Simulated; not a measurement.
# FeNi, PBEsol: a self-consistent calculation at fixed positions

Program: an electronic-structure code (development build), plane waves with its own PAW datasets. The cell is a known structure type with other elements put in, at an estimated volume. It was generated, and needn't be a real material.

## Input

Lengths are in Å, energies in eV and positions fractional. Keys for the starting density, mixing and convergence are left out.

```yaml
crystal:
  lattice:
    - [2.44819262, 0.0, 0.0]
    - [0.0, 2.44819262, 0.0]
    - [0.0, 0.0, 3.46226721]
  atoms:
    - { symbol: Fe, position: [0.0, 0.0, 0.0], spin: 2.74, spin_axis: [0.0, 0.0, 1.0] }
    - { symbol: Ni, position: [0.5, 0.5, 0.5], spin: 1.37, spin_axis: [0.86603, 0.0, -0.5] }
kpoints:
  mp_grid: { grid: [7, 7, 5], shift: [0.0, 0.0, 0.0] }
magnetization:
  noncollinear: true
  spin_orbit: false
scf:
  occupations: { method: fermi_dirac, width: 0.0855 }
hamiltonian:
  pseudopotentials: { kind: paw }
  xc: pbesol
basis:
  ecutwfc: 420
```

## Result

The moments were held by a constraint that the input above leaves out: spin_locking {"lock_directions": true}.

- Free energy: -10253.7602 eV per cell, -5126.8801 eV per atom (its zero depends on the PAW datasets)
- Energy extrapolated to zero smearing: -10253.7218 eV per cell
- Valence electrons: 34
- k-points at the start of the run: 30
- Spin: spinor wavefunctions
- Total spin moment of the cell: about (0.0, 0.0, 2.3) μB

Electrons near each atom are the smooth valence density's integral over a sphere (radii in Å: Fe 1.40, Ni 1.38). The spheres may overlap, only waves up to 11 Å⁻¹ are summed, and the values aren't ionic charges. The spin moments are the program's own, under a smooth weight round each atom that overlaps its neighbours', so an atom can show some of a neighbour's spin and they needn't add up to the total.

| Atom | Electrons | Spin moment (x, y, z), μB |
|---|---|---|
| Fe 1 | 16.31 | 0.00, 0.00, 2.27 |
| Ni 2 | 18.31 | 0.00, 0.00, 0.07 |

Long-wave Fourier components of the smooth valence density, as its integral over the cell times exp(-iG·r), in electrons:

| h k l | d, Å | Re | Im |
|---|---|---|---|
| 0 0 1 | 3.462 | -2.17 | 0.00 |
| 0 1 0 | 2.448 | -2.18 | 0.00 |
| 1 0 0 | 2.448 | -2.18 | 0.00 |
| 0 1 1 | 1.999 | 18.7 | 0.00 |
| 0 1 -1 | 1.999 | 18.7 | 0.00 |
| 1 0 1 | 1.999 | 18.7 | 0.00 |
| 1 0 -1 | 1.999 | 18.7 | 0.00 |
| 0 0 2 | 1.731 | 16.3 | 0.00 |
| 1 1 0 | 1.731 | 16.2 | 0.00 |
| 1 -1 0 | 1.731 | 16.2 | 0.00 |
| 1 1 1 | 1.548 | -1.91 | 0.00 |
| 1 1 -1 | 1.548 | -1.91 | 0.00 |
| 1 -1 1 | 1.548 | -1.91 | 0.00 |
| 1 -1 -1 | 1.548 | -1.91 | 0.00 |
